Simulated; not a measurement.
# Ge6P6, a composed functional: a self-consistent calculation at fixed positions

Program: an electronic-structure code (development build), plane waves with its own PAW datasets. The cell is strained, with displaced atoms. It was generated, and needn't be a real material.

## Input

Lengths are in Å, energies in eV and positions fractional. Keys for the starting density, mixing and convergence are left out.

```yaml
crystal:
  lattice:
    - [0.049957, 3.678628, 0.152281]
    - [7.32812, -1.734863, 0.231628]
    - [1.369021, -0.35328, -8.459738]
  atoms:
    - { symbol: Ge, position: [0.065226, 0.138613, 0.903301] }
    - { symbol: Ge, position: [0.923939, 0.859291, 0.094283] }
    - { symbol: Ge, position: [0.629952, 0.252722, 0.572112] }
    - { symbol: Ge, position: [0.375258, 0.74298, 0.423221] }
    - { symbol: Ge, position: [0.757258, 0.500811, 0.715072] }
    - { symbol: Ge, position: [0.243461, 0.500316, 0.290659] }
    - { symbol: P, position: [0.664743, 0.303741, 0.315494] }
    - { symbol: P, position: [0.356121, 0.693397, 0.684976] }
    - { symbol: P, position: [0.655096, 0.320235, 0.949964] }
    - { symbol: P, position: [0.34508, 0.679671, 0.04586] }
    - { symbol: P, position: [0.036098, 0.071027, 0.665389] }
    - { symbol: P, position: [0.965487, 0.930091, 0.335309] }
kpoints:
  mp_grid: { grid: [5, 3, 2], shift: [0.5, 0.5, 0.5] }
magnetization:
  spin_polarized: false
scf:
  occupations: { method: fermi_dirac }
  lower_state_search: "off"
hamiltonian:
  pseudopotentials: { kind: paw }
  xc:
    exchange: { pbe: { weight: 1.0, kappa: 1.03, mu: 0.1128 } }
    correlation: pbe
basis:
  ecutwfc: 420
```

## Result

- Free energy: -29870.3523 eV per cell, -2489.1960 eV per atom (its zero depends on the PAW datasets)
- Energy extrapolated to zero smearing: -29870.3416 eV per cell
- Valence electrons: 114
- k-points at the start of the run: 15
- Spin: not polarised

Electrons near each atom are the smooth valence density's integral over a sphere (radii in Å: Ge 1.40, P 1.39). The spheres may overlap, only waves up to 11 Å⁻¹ are summed, and the values aren't ionic charges.

| Atom | Electrons |
|---|---|
| Ge 1 | 13.38 |
| Ge 2 | 13.35 |
| Ge 3 | 13.43 |
| Ge 4 | 13.45 |
| Ge 5 | 13.37 |
| Ge 6 | 13.37 |
| P 7 | 4.66 |
| P 8 | 4.66 |
| P 9 | 4.57 |
| P 10 | 4.54 |
| P 11 | 4.73 |
| P 12 | 4.67 |

Long-wave Fourier components of the smooth valence density, as its integral over the cell times exp(-iG·r), in electrons:

| h k l | d, Å | Re | Im |
|---|---|---|---|
| 0 0 1 | 8.488 | -7.54 | 0.07 |
| 0 1 0 | 7.303 | -8.98 | 0.13 |
| 0 1 1 | 5.898 | 34.2 | 0.50 |
| 0 1 -1 | 5.233 | -5.90 | 0.23 |
| 0 0 2 | 4.244 | -0.55 | 1.37 |
| 0 1 2 | 3.878 | 23.4 | -1.00 |
| 0 2 0 | 3.652 | -7.72 | -0.85 |
| 1 0 0 | 3.591 | 4.53 | 1.06 |
| 1 -1 0 | 3.525 | 3.02 | 1.16 |
| 0 2 1 | 3.511 | 23.4 | 1.05 |
| 0 1 -2 | 3.491 | 18.4 | 0.50 |
| 1 -1 -1 | 3.389 | 6.30 | -0.53 |
| 1 0 -1 | 3.371 | 42.8 | 0.15 |
| 1 0 1 | 3.246 | 5.68 | 0.92 |

This state isn't known to be the ground state.
